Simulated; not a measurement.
# As2EuMn2, r2SCAN: a self-consistent calculation at fixed positions

Program: an electronic-structure code (development build), plane waves with its own PAW datasets. The cell matches entry 1525184 of the Crystallography Open Database, at 1.001 times its volume per atom.

## Input

Lengths are in Å, energies in eV and positions fractional. Keys for the starting density, mixing and convergence are left out.

```yaml
crystal:
  lattice:
    - [2.144123, 3.713728, 0.0]
    - [-2.144123, 3.713728, 0.0]
    - [0.0, 0.0, 7.227098]
  atoms:
    - { symbol: As, position: [0.3333, 0.3334, 0.26] }
    - { symbol: As, position: [0.6667, 0.6666, 0.74] }
    - { symbol: Eu, position: [0.0, 0.0, 0.0] }
    - { symbol: Mn, position: [0.3333, 0.3334, 0.62] }
    - { symbol: Mn, position: [0.6667, 0.6666, 0.38] }
kpoints:
  mp_grid: { grid: [5, 5, 3], shift: [0.0, 0.0, 0.5] }
magnetization:
  spin_polarized: false
scf:
  occupations: { method: cold, width: 0.2226 }
hamiltonian:
  pseudopotentials: { kind: paw }
  xc: r2scan
basis:
  ecutwfc: 500
```

## Result

- Free energy: -26309.1776 eV per cell, -5261.8355 eV per atom (its zero depends on the PAW datasets)
- Energy extrapolated to zero smearing: -26309.1664 eV per cell
- Valence electrons: 77
- k-points at the start of the run: 24
- Spin: not polarised

Electrons near each atom are the smooth valence density's integral over a sphere (radii in Å: As 1.40, Eu 1.40, Mn 1.40). The spheres may overlap, only waves up to 11 Å⁻¹ are summed, and the values aren't ionic charges.

| Atom | Electrons |
|---|---|
| As 1 | 14.14 |
| As 2 | 14.14 |
| Eu 3 | 14.64 |
| Mn 4 | 14.16 |
| Mn 5 | 14.16 |

Long-wave Fourier components of the smooth valence density, as its integral over the cell times exp(-iG·r), in electrons:

| h k l | d, Å | Re | Im |
|---|---|---|---|
| 0 0 1 | 7.227 | -7.09 | 0.00 |
| 0 1 0 | 3.714 | -11.7 | 0.00 |
| 1 0 0 | 3.714 | -11.7 | 0.00 |
| 1 1 0 | 3.714 | -11.7 | 0.00 |
| 0 0 2 | 3.614 | -9.86 | 0.00 |
| 0 1 1 | 3.303 | 13.6 | 0.00 |
| 0 1 -1 | 3.303 | 24.5 | 0.00 |
| 1 0 1 | 3.303 | 13.5 | 0.00 |
| 1 0 -1 | 3.303 | 24.4 | 0.00 |
| 1 1 1 | 3.303 | 24.4 | 0.00 |
| 1 1 -1 | 3.303 | 13.5 | 0.00 |
| 0 1 2 | 2.590 | 2.51 | 0.00 |
| 0 1 -2 | 2.590 | 30.9 | 0.00 |
| 1 0 2 | 2.590 | 2.49 | 0.00 |

This state isn't known to be the ground state.
